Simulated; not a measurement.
# GdS, a composed functional: a self-consistent calculation at fixed positions

Program: an electronic-structure code (development build), plane waves with its own PAW datasets. The cell is a known structure type with other elements put in, at an estimated volume. It was generated, and needn't be a real material.

## Input

Lengths are in Å, energies in eV and positions fractional. Keys for the starting density, mixing and convergence are left out.

```yaml
crystal:
  lattice:
    - [0.0, 2.815808, 2.815808]
    - [2.815808, 0.0, 2.815808]
    - [2.815808, 2.815808, 0.0]
  atoms:
    - { symbol: Gd, position: [0.0, 0.0, 0.0] }
    - { symbol: S, position: [0.5, 0.5, 0.5] }
kpoints:
  mp_grid: { grid: [3, 3, 3], shift: [0, 0, 0] }
magnetization:
  spin_polarized: false
scf:
  occupations: { method: fermi_dirac, width: 0.0763 }
hamiltonian:
  pseudopotentials: { kind: paw }
  xc:
    exchange: pbe
    correlation: pbe
    exx: { coeff: 0.235, omega: 0.148 }
basis:
  ecutwfc: 420
```

## Result

The hybrid ran on the mesh above. Its free energy and density were then corrected to a 6×6×6 mesh, by adding the change that a PBE run showed between the two meshes.

- Free energy: -10232.4915 eV per cell, -5116.2458 eV per atom (its zero depends on the PAW datasets)
- Valence electrons: 24
- Spin: not polarised

Electrons near each atom are the smooth valence density's integral over a sphere (radii in Å: Gd 1.40, S 1.32). The spheres may overlap, only waves up to 11 Å⁻¹ are summed, and the values aren't ionic charges.

| Atom | Electrons |
|---|---|
| Gd 1 | 15.97 |
| S 2 | 5.52 |

Long-wave Fourier components of the smooth valence density, as its integral over the cell times exp(-iG·r), in electrons:

| h k l | d, Å | Re | Im |
|---|---|---|---|
| 0 1 0 | 3.251 | 8.28 | 0.00 |
| 1 0 0 | 3.251 | 8.26 | 0.00 |
| 0 0 1 | 3.251 | 8.28 | 0.00 |
| 1 1 1 | 3.251 | 8.28 | 0.00 |
| 0 1 1 | 2.816 | 12.5 | 0.00 |
| 1 0 1 | 2.816 | 12.5 | 0.00 |
| 1 1 0 | 2.816 | 12.5 | 0.00 |
| 1 -1 0 | 1.991 | 7.43 | 0.00 |
| 0 1 -1 | 1.991 | 7.42 | 0.00 |
| 1 0 -1 | 1.991 | 7.43 | 0.00 |
| 1 2 1 | 1.991 | 7.42 | 0.00 |
| 2 1 1 | 1.991 | 7.43 | 0.00 |
| 1 1 2 | 1.991 | 7.42 | 0.00 |
| 0 2 1 | 1.698 | 4.81 | 0.00 |

A later search on this cell and these settings reached a lower state, so the state above isn't the ground state.
